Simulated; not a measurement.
# Cu2Se2Fe2O2, PBE +U: a self-consistent calculation at fixed positions

Program: an electronic-structure code (development build), plane waves with its own PAW datasets. The cell is a known structure type with other elements put in, then strained and with its atoms displaced. It was generated, and needn't be a real material.

## Input

Lengths are in Å, energies in eV and positions fractional. Keys for the starting density, mixing and convergence are left out.

```yaml
crystal:
  lattice:
    - [3.844475, -0.015143, -0.003274]
    - [-0.015143, 3.882712, -0.029067]
    - [-0.007405, -0.065749, 8.627495]
  atoms:
    - { symbol: Cu, position: [0.723946, 0.222245, 0.483354], spin: 1.0 }
    - { symbol: Cu, position: [0.19873, 0.733589, 0.496392], spin: 1.0 }
    - { symbol: Se, position: [0.241704, 0.263863, 0.339381] }
    - { symbol: Se, position: [0.756367, 0.783102, 0.652657] }
    - { symbol: Fe, position: [0.281885, 0.759401, 0.004188], spin: 4.0 }
    - { symbol: Fe, position: [0.721596, 0.251809, 0.005074], spin: 4.0 }
    - { symbol: O, position: [0.254617, 0.226516, 0.921538] }
    - { symbol: O, position: [0.764767, 0.766387, 0.07766] }
kpoints:
  mp_grid: { grid: [5, 5, 2], shift: [0.5, 0.0, 0.5] }
magnetization:
  spin_polarized: true
scf:
  occupations: { method: cold, width: 0.0164 }
  lower_state_search: full
hamiltonian:
  pseudopotentials: { kind: paw }
  xc: pbe
  hubbard:
    projectors: all-electron-ortho-atomic
    sites: [{ species: Fe, l: d, u_eff: 1.18 }]
basis:
  ecutwfc: 420
```

## Result

- Free energy: -34280.7426 eV per cell, -4285.0928 eV per atom (its zero depends on the PAW datasets)
- Energy extrapolated to zero smearing: -34280.7426 eV per cell
- Valence electrons: 114
- k-points at the start of the run: 25
- Spin: collinear
- Total spin moment of the cell: about 0.2 μB

Electrons near each atom are the smooth valence density's integral over a sphere (radii in Å: Cu 1.40, Se 1.40, Fe 1.40, O 0.95). The spheres may overlap, only waves up to 11 Å⁻¹ are summed, and the values aren't ionic charges. The spin moments are the program's own, from other spheres that don't overlap.

| Atom | Electrons | Spin moment, μB |
|---|---|---|
| Cu 1 | 18.95 | 0.03 |
| Cu 2 | 18.97 | 0.03 |
| Se 3 | 15.25 | 0.03 |
| Se 4 | 15.21 | 0.02 |
| Fe 5 | 15.64 | -3.15 |
| Fe 6 | 15.58 | 3.16 |
| O 7 | 5.65 | 0.01 |
| O 8 | 5.68 | 0.01 |

Long-wave Fourier components of the smooth valence density, as its integral over the cell times exp(-iG·r), in electrons:

| h k l | d, Å | Re | Im |
|---|---|---|---|
| 0 0 1 | 8.627 | -12.7 | -3.59 |
| 0 0 2 | 4.313 | 54.5 | 2.16 |
| 0 1 0 | 3.882 | 4.52 | -0.07 |
| 1 0 0 | 3.844 | -0.89 | 0.63 |
| 0 1 -1 | 3.561 | 16.1 | -3.33 |
| 0 1 1 | 3.520 | -16.5 | 2.14 |
| 1 0 -1 | 3.514 | 6.48 | -0.85 |
| 1 0 1 | 3.509 | -21.2 | -1.11 |
| 0 1 -2 | 2.908 | -26.9 | 3.85 |
| 0 0 3 | 2.876 | 15.6 | -5.73 |
| 1 0 -2 | 2.873 | -26.6 | 1.67 |
| 1 0 2 | 2.867 | 22.2 | 0.90 |
| 0 1 2 | 2.864 | 30.2 | -0.79 |
| 1 -1 0 | 2.743 | -20.1 | -0.97 |

This state isn't known to be the ground state.
